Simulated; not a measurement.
# Ba2Mg7AlGe6, revPBE: a self-consistent calculation at fixed positions

Program: an electronic-structure code (development build), plane waves with its own PAW datasets. The cell is a crystal's, with a point defect. It was generated, and needn't be a real material.

## Input

Lengths are in Å, energies in eV and positions fractional. Keys for the starting density, mixing and convergence are left out.

```yaml
crystal:
  lattice:
    - [9.322441, -0.173396, -0.156012]
    - [-0.086698, 4.574522, 0.048836]
    - [-0.147241, 0.092182, 8.626175]
  atoms:
    - { symbol: Ba, position: [0.001489, 0.990854, 0.993536] }
    - { symbol: Ba, position: [0.498082, 0.000844, 0.000743] }
    - { symbol: Mg, position: [0.999266, 0.501488, 0.31571] }
    - { symbol: Mg, position: [0.502731, 0.496572, 0.313648] }
    - { symbol: Mg, position: [0.247364, 0.009156, 0.315991] }
    - { symbol: Mg, position: [0.746765, 0.005466, 0.318524] }
    - { symbol: Al, position: [0.002746, 0.498352, 0.682773] }
    - { symbol: Mg, position: [0.504172, 0.497992, 0.68492] }
    - { symbol: Mg, position: [0.255178, 0.000721, 0.683095] }
    - { symbol: Mg, position: [0.750411, 0.014367, 0.68592] }
    - { symbol: Ge, position: [0.000635, 0.000696, 0.499746] }
    - { symbol: Ge, position: [0.496569, 0.992642, 0.493343] }
    - { symbol: Ge, position: [0.246358, 0.498306, 0.144228] }
    - { symbol: Ge, position: [0.745667, 0.504448, 0.151752] }
    - { symbol: Ge, position: [0.250885, 0.500123, 0.850635] }
    - { symbol: Ge, position: [0.752768, 0.51131, 0.844786] }
kpoints:
  mp_grid: { grid: [2, 4, 2], shift: [0.5, 0.5, 0.0] }
magnetization:
  spin_polarized: false
scf:
  occupations: { method: fermi_dirac }
  lower_state_search: "off"
hamiltonian:
  pseudopotentials: { kind: paw }
  xc: revpbe
basis:
  ecutwfc: 420
```

## Result

- Free energy: -51733.0175 eV per cell, -3233.3136 eV per atom (its zero depends on the PAW datasets)
- Energy extrapolated to zero smearing: -51732.9387 eV per cell
- Valence electrons: 177
- k-points at the start of the run: 8
- Spin: not polarised

Electrons near each atom are the smooth valence density's integral over a sphere (radii in Å: Ba 1.40, Mg 1.40, Al 1.40, Ge 1.40). The spheres may overlap, only waves up to 11 Å⁻¹ are summed, and the values aren't ionic charges.

| Atom | Electrons |
|---|---|
| Ba 1 | 7.39 |
| Ba 2 | 7.39 |
| Mg 3 | 8.94 |
| Mg 4 | 8.98 |
| Mg 5 | 8.97 |
| Mg 6 | 8.98 |
| Al 7 | 1.89 |
| Mg 8 | 8.96 |
| Mg 9 | 8.96 |
| Mg 10 | 8.97 |
| Ge 11 | 12.98 |
| Ge 12 | 13.02 |
| Ge 13 | 13.03 |
| Ge 14 | 13.02 |
| Ge 15 | 13.03 |
| Ge 16 | 13.02 |

Long-wave Fourier components of the smooth valence density, as its integral over the cell times exp(-iG·r), in electrons:

| h k l | d, Å | Re | Im |
|---|---|---|---|
| 1 0 0 | 9.314 | -7.20 | -0.11 |
| 0 0 1 | 8.621 | -5.68 | -6.21 |
| 1 0 -1 | 6.434 | 2.89 | 4.63 |
| 1 0 1 | 6.224 | 2.79 | -6.33 |
| 2 0 0 | 4.657 | -18.4 | -0.92 |
| 0 1 0 | 4.571 | -4.71 | 0.08 |
| 0 0 2 | 4.311 | -19.7 | 6.10 |
| 1 -1 0 | 4.165 | 7.17 | -0.88 |
| 2 0 -1 | 4.155 | -33.4 | 6.52 |
| 0 1 1 | 4.073 | -41.8 | 6.76 |
| 1 1 0 | 4.045 | 5.75 | -0.67 |
| 2 0 1 | 4.042 | -37.5 | -7.47 |
| 0 1 -1 | 4.005 | -40.7 | -4.67 |
| 1 0 -2 | 3.962 | 5.29 | -7.42 |

This state isn't known to be the ground state.
